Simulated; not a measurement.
# Sb2Pb6, a composed functional: a self-consistent calculation at fixed positions

Program: an electronic-structure code (development build), plane waves with its own PAW datasets. The cell is a known structure type with other elements put in, at an estimated volume. It was generated, and needn't be a real material.

## Input

Lengths are in Å, energies in eV and positions fractional. Keys for the starting density, mixing and convergence are left out.

```yaml
crystal:
  lattice:
    - [2.851984, 4.939779, 0.0]
    - [-2.851984, 4.939779, 0.0]
    - [0.0, 0.0, 10.123243]
  atoms:
    - { symbol: Sb, position: [0.3333, 0.3334, 0.25] }
    - { symbol: Sb, position: [0.6666, 0.6667, 0.75] }
    - { symbol: Pb, position: [0.0, 0.0, 0.25] }
    - { symbol: Pb, position: [0.0, 0.0, 0.75] }
    - { symbol: Pb, position: [0.3333, 0.3334, 0.583] }
    - { symbol: Pb, position: [0.6666, 0.6667, 0.083] }
    - { symbol: Pb, position: [0.3333, 0.3334, 0.917] }
    - { symbol: Pb, position: [0.6667, 0.6667, 0.417] }
kpoints:
  mp_grid: { grid: [2, 2, 1], shift: [0, 0, 0] }
magnetization:
  spin_polarized: false
scf:
  occupations: { method: fermi_dirac, width: 0.0212 }
hamiltonian:
  pseudopotentials: { kind: paw }
  xc:
    exchange: pbe
    correlation: pbe
    exx: { coeff: 0.203, omega: 0.313 }
basis:
  ecutwfc: 420
```

## Result

The hybrid ran on the mesh above. Its free energy and density were then corrected to a 4×4×2 mesh, by adding the change that a PBE run showed between the two meshes.

- Free energy: -84430.6813 eV per cell, -10553.8352 eV per atom (its zero depends on the PAW datasets)
- Valence electrons: 114
- k-points at the start of the run: 4
- Spin: not polarised

Electrons near each atom are the smooth valence density's integral over a sphere (radii in Å: Sb 1.40, Pb 1.40). The spheres may overlap, only waves up to 11 Å⁻¹ are summed, and the values aren't ionic charges.

| Atom | Electrons |
|---|---|
| Sb 1 | 12.91 |
| Sb 2 | 12.91 |
| Pb 3 | 11.88 |
| Pb 4 | 11.88 |
| Pb 5 | 11.88 |
| Pb 6 | 11.88 |
| Pb 7 | 11.88 |
| Pb 8 | 11.88 |

Long-wave Fourier components of the smooth valence density, as its integral over the cell times exp(-iG·r), in electrons:

| h k l | d, Å | Re | Im |
|---|---|---|---|
| 0 0 2 | 5.062 | -24.0 | 0.00 |
| 0 1 0 | 4.940 | -12.0 | 0.01 |
| 1 0 0 | 4.940 | -12.0 | -0.01 |
| 1 1 0 | 4.940 | -12.0 | 0.00 |
| 0 1 1 | 4.439 | -2.29 | 0.00 |
| 0 1 -1 | 4.439 | 2.29 | 0.00 |
| 1 0 1 | 4.439 | -2.29 | -0.01 |
| 1 0 -1 | 4.439 | 2.28 | 0.00 |
| 1 1 1 | 4.439 | 2.30 | 0.00 |
| 1 1 -1 | 4.439 | -2.29 | -0.01 |
| 0 1 2 | 3.535 | -16.0 | 0.00 |
| 0 1 -2 | 3.535 | -16.0 | 0.00 |
| 1 0 2 | 3.535 | -16.0 | 0.01 |
| 1 0 -2 | 3.535 | -16.0 | 0.00 |

This state isn't known to be the ground state.
